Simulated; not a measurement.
# LuCu5, PBE: a self-consistent calculation at fixed positions

Program: an electronic-structure code (development build), plane waves with its own PAW datasets. The cell is a known structure type with other elements put in, at an estimated volume. It was generated, and needn't be a real material.

## Input

Lengths are in Å, energies in eV and positions fractional. Keys for the starting density, mixing and convergence are left out.

```yaml
crystal:
  lattice:
    - [5.07214243, 0.0, 0.0]
    - [-2.53607121, 4.39260813, 0.0]
    - [0.0, 0.0, 4.16452868]
  atoms:
    - { symbol: Lu, position: [0.0, 0.0, 0.0] }
    - { symbol: Cu, position: [0.5, 0.0, 0.5], spin: 1, spin_axis: [0.21492, 0.14374, 0.966] }
    - { symbol: Cu, position: [0.5, 0.5, 0.5], spin: 1, spin_axis: [0.90797, -0.37613, -0.18469] }
    - { symbol: Cu, position: [0.0, 0.5, 0.5], spin: 1, spin_axis: [0.94554, 0.06893, 0.31812] }
    - { symbol: Cu, position: [0.3333, 0.6667, 0.0], spin: 1, spin_axis: [-0.71754, 0.35853, -0.59716] }
    - { symbol: Cu, position: [0.6666, 0.3333, 0.0], spin: 1, spin_axis: [0.19151, -0.29604, -0.93578] }
kpoints:
  mp_grid: { grid: [4, 4, 4], shift: [0.0, 0.0, 0.5] }
magnetization:
  noncollinear: true
  spin_orbit: false
scf:
  occupations: { method: fermi_dirac, width: 0.0166 }
hamiltonian:
  pseudopotentials: { kind: paw }
  xc: pbe
basis:
  ecutwfc: 420
```

## Result

- Free energy: -47859.1256 eV per cell, -7976.5209 eV per atom (its zero depends on the PAW datasets)
- Energy extrapolated to zero smearing: -47859.1219 eV per cell
- Valence electrons: 120
- k-points at the start of the run: 32
- Spin: spinor wavefunctions, with every site's spin moment under 0.01 μB

Electrons near each atom are the smooth valence density's integral over a sphere (radii in Å: Lu 1.40, Cu 1.40). The spheres may overlap, only waves up to 11 Å⁻¹ are summed, and the values aren't ionic charges.

| Atom | Electrons |
|---|---|
| Lu 1 | 22.76 |
| Cu 2 | 18.77 |
| Cu 3 | 18.76 |
| Cu 4 | 18.76 |
| Cu 5 | 18.71 |
| Cu 6 | 18.71 |

Long-wave Fourier components of the smooth valence density, as the integral over the cell of the density times exp(-iG·r), in electrons:

| h k l | d, Å | Re | Im |
|---|---|---|---|
| 0 1 0 | 4.393 | -12.9 | 0.00 |
| 1 0 0 | 4.393 | -12.9 | -0.01 |
| 1 -1 0 | 4.393 | -12.9 | -0.01 |
| 0 0 1 | 4.165 | 3.63 | 0.00 |
| 0 1 1 | 3.022 | 17.2 | 0.00 |
| 0 1 -1 | 3.022 | 17.2 | 0.00 |
| 1 0 1 | 3.022 | 17.2 | 0.00 |
| 1 0 -1 | 3.022 | 17.2 | 0.00 |
| 1 -1 1 | 3.022 | 17.2 | 0.00 |
| 1 -1 -1 | 3.022 | 17.2 | 0.00 |
| 1 1 0 | 2.536 | 28.7 | 0.01 |
| 1 -2 0 | 2.536 | 28.7 | 0.01 |
| 2 -1 0 | 2.536 | 28.7 | 0.02 |
| 0 2 0 | 2.196 | 38.0 | 0.00 |

This state isn't known to be the ground state.
